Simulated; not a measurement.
# BaPd, PBE: a self-consistent calculation at fixed positions

Program: an electronic-structure code (development build), plane waves with its own PAW datasets. The cell is a known structure type with other elements put in, then strained and with its atoms displaced. It was generated, and needn't be a real material.

## Input

Lengths are in Å, energies in eV and positions fractional. Keys for the starting density, mixing and convergence are left out.

```yaml
crystal:
  lattice:
    - [3.784532, -0.08256, 0.044885]
    - [-0.08256, 3.733629, -0.128181]
    - [0.044885, -0.128181, 3.779011]
  atoms:
    - { symbol: Ba, position: [0.993408, 0.996186, 0.003155] }
    - { symbol: Pd, position: [0.49398, 0.497562, 0.475994] }
kpoints:
  mp_grid: { grid: [5, 5, 5], shift: [0.0, 0.5, 0.0] }
magnetization:
  spin_polarized: false
scf:
  occupations: { method: gaussian, width: 0.0265 }
  lower_state_search: "off"
hamiltonian:
  pseudopotentials: { kind: paw }
  xc: pbe
basis:
  ecutwfc: 420
```

## Result

- Free energy: -12923.2755 eV per cell, -6461.6377 eV per atom (its zero depends on the PAW datasets)
- Energy extrapolated to zero smearing: -12923.2755 eV per cell
- Valence electrons: 28
- k-points at the start of the run: 63
- Spin: not polarised

Electrons near each atom are the smooth valence density's integral over a sphere (radii in Å: Ba 1.40, Pd 1.40). The spheres may overlap, only waves up to 11 Å⁻¹ are summed, and the values aren't ionic charges.

| Atom | Electrons |
|---|---|
| Ba 1 | 7.45 |
| Pd 2 | 17.25 |

Long-wave Fourier components of the smooth valence density, as the integral over the cell of the density times exp(-iG·r), in electrons:

| h k l | d, Å | Re | Im |
|---|---|---|---|
| 1 0 0 | 3.781 | -8.80 | -0.32 |
| 0 0 1 | 3.772 | -8.64 | -2.15 |
| 0 1 0 | 3.725 | -8.80 | -0.09 |
| 0 1 -1 | 2.744 | 13.6 | -1.35 |
| 1 -1 0 | 2.712 | 13.5 | 0.29 |
| 1 0 1 | 2.700 | 13.2 | 2.06 |
| 1 0 -1 | 2.642 | 13.0 | -1.02 |
| 1 1 0 | 2.599 | 12.7 | 0.71 |
| 0 1 1 | 2.565 | 12.4 | 1.69 |
| 1 -1 1 | 2.272 | -6.93 | -1.52 |
| 1 1 -1 | 2.173 | -6.80 | 0.94 |
| 1 -1 -1 | 2.138 | -6.67 | 1.09 |
| 1 1 1 | 2.108 | -6.50 | -1.55 |
| 2 0 0 | 1.891 | 7.37 | 0.56 |

This state isn't known to be the ground state.
